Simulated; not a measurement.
# Cd2Mg2, a composed functional: a self-consistent calculation at fixed positions

Program: an electronic-structure code (development build), plane waves with its own PAW datasets. The cell is strained, with displaced atoms. It was generated, and needn't be a real material.

## Input

Lengths are in Å, energies in eV and positions fractional. Keys for the starting density, mixing and convergence are left out.

```yaml
crystal:
  lattice:
    - [5.018945, 0.007129, -0.002058]
    - [0.004596, 3.224285, -0.009903]
    - [-0.002169, -0.016193, 5.266823]
  atoms:
    - { symbol: Cd, position: [0.259188, 0.010004, 0.17209] }
    - { symbol: Cd, position: [0.748158, 0.997538, 0.821417] }
    - { symbol: Mg, position: [0.253076, 0.51219, 0.693727] }
    - { symbol: Mg, position: [0.757305, 0.516642, 0.31486] }
kpoints:
  mp_grid: { grid: [2, 4, 2], shift: [0, 0, 0] }
magnetization:
  spin_polarized: false
scf:
  occupations: { method: fermi_dirac }
hamiltonian:
  pseudopotentials: { kind: paw }
  xc: { preset: r2scan0, exx: 0.306 }
basis:
  ecutwfc: 500
```

## Result

The hybrid ran on the mesh above. Its free energy and density were then corrected to a 4×6×4 mesh, by adding the change that an r2SCAN run showed between the two meshes.

- Free energy: -20388.4048 eV per cell, -5097.1012 eV per atom (its zero depends on the PAW datasets)
- Valence electrons: 60
- k-points at the start of the run: 12
- Spin: not polarised

Electrons near each atom are the smooth valence density's integral over a sphere (radii in Å: Cd 1.40, Mg 1.40). The spheres may overlap, only waves up to 11 Å⁻¹ are summed, and the values aren't ionic charges.

| Atom | Electrons |
|---|---|
| Cd 1 | 18.78 |
| Cd 2 | 18.79 |
| Mg 3 | 8.84 |
| Mg 4 | 8.83 |

Long-wave Fourier components of the smooth valence density, as its integral over the cell times exp(-iG·r), in electrons:

| h k l | d, Å | Re | Im |
|---|---|---|---|
| 0 0 1 | 5.267 | 9.26 | 0.50 |
| 1 0 0 | 5.019 | -0.96 | 0.02 |
| 1 0 -1 | 3.635 | 12.2 | -1.08 |
| 1 0 1 | 3.632 | -13.3 | -0.78 |
| 0 1 0 | 3.224 | 13.7 | 0.66 |
| 0 1 -1 | 2.757 | 17.2 | -0.85 |
| 0 1 1 | 2.742 | 15.7 | -0.64 |
| 1 1 0 | 2.716 | -2.22 | 0.13 |
| 1 -1 0 | 2.709 | 0.12 | 0.00 |
| 0 0 2 | 2.633 | -24.0 | -0.06 |
| 2 0 0 | 2.510 | -36.1 | 1.91 |
| 1 1 -1 | 2.420 | 31.2 | -2.45 |
| 1 -1 1 | 2.414 | -31.9 | -0.79 |
| 1 1 1 | 2.409 | -32.3 | 2.29 |

This state isn't known to be the ground state.
